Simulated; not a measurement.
# Cu8Mg4, PBE: a self-consistent calculation at fixed positions

Program: an electronic-structure code (development build), plane waves with its own PAW datasets. The cell is a slab in vacuum. It was generated, and needn't be a real material.

## Input

Lengths are in Å, energies in eV and positions fractional. Keys for the starting density, mixing and convergence are left out.

```yaml
crystal:
  lattice:
    - [4.890117, 0.0, 0.0]
    - [2.489454, 4.22226, 0.0]
    - [0.0, 0.0, 19.416994]
  atoms:
    - { symbol: Cu, position: [0.896922, 0.893746, 0.164146] }
    - { symbol: Cu, position: [0.219634, 0.246807, 0.373325] }
    - { symbol: Cu, position: [0.391433, 0.912604, 0.167114] }
    - { symbol: Cu, position: [0.715578, 0.245582, 0.373778] }
    - { symbol: Cu, position: [0.723683, 0.725845, 0.064059] }
    - { symbol: Cu, position: [0.058707, 0.085264, 0.26955] }
    - { symbol: Cu, position: [0.896133, 0.404976, 0.166362] }
    - { symbol: Cu, position: [0.214544, 0.751938, 0.374255] }
    - { symbol: Mg, position: [0.047724, 0.068435, 0.037567] }
    - { symbol: Mg, position: [0.394299, 0.408023, 0.242876] }
    - { symbol: Mg, position: [0.389284, 0.408159, 0.089643] }
    - { symbol: Mg, position: [0.721474, 0.746984, 0.293964] }
kpoints:
  mp_grid: { grid: [4, 4, 1], shift: [0.5, 0.0, 0.0] }
magnetization:
  spin_polarized: false
scf:
  occupations: { method: fermi_dirac }
  lower_state_search: "off"
hamiltonian:
  pseudopotentials: { kind: paw }
  xc: pbe
basis:
  ecutwfc: 420
```

## Result

- Free energy: -60695.0326 eV per cell, -5057.9194 eV per atom (its zero depends on the PAW datasets)
- Energy extrapolated to zero smearing: -60694.9641 eV per cell
- Valence electrons: 192
- k-points at the start of the run: 8
- Spin: not polarised

Electrons near each atom are the smooth valence density's integral over a sphere (radii in Å: Cu 1.40, Mg 1.40). The spheres may overlap, only waves up to 11 Å⁻¹ are summed, and the values aren't ionic charges.

| Atom | Electrons |
|---|---|
| Cu 1 | 18.86 |
| Cu 2 | 18.62 |
| Cu 3 | 18.88 |
| Cu 4 | 18.62 |
| Cu 5 | 18.58 |
| Cu 6 | 18.85 |
| Cu 7 | 18.89 |
| Cu 8 | 18.61 |
| Mg 9 | 8.83 |
| Mg 10 | 8.94 |
| Mg 11 | 8.93 |
| Mg 12 | 8.91 |

Long-wave Fourier components of the smooth valence density, as its integral over the cell times exp(-iG·r), in electrons:

| h k l | d, Å | Re | Im |
|---|---|---|---|
| 0 0 1 | 19.417 | 19.5 | -142 |
| 0 0 2 | 9.709 | -38.2 | -10.5 |
| 0 0 3 | 6.472 | 9.11 | -37.5 |
| 0 0 4 | 4.854 | -51.3 | -2.50 |
| 1 1 0 | 4.251 | 6.97 | -20.8 |
| 0 1 0 | 4.222 | 19.5 | -3.10 |
| 1 0 0 | 4.212 | 22.8 | -0.83 |
| 1 1 1 | 4.153 | -36.2 | -18.4 |
| 1 1 -1 | 4.153 | -3.62 | -3.91 |
| 0 1 1 | 4.126 | -2.19 | 6.45 |
| 0 1 -1 | 4.126 | 8.44 | 39.2 |
| 1 0 1 | 4.117 | -0.90 | 4.10 |
| 1 0 -1 | 4.117 | 6.08 | 41.2 |
| 1 1 2 | 3.894 | -18.0 | 34.5 |

This state isn't known to be the ground state.
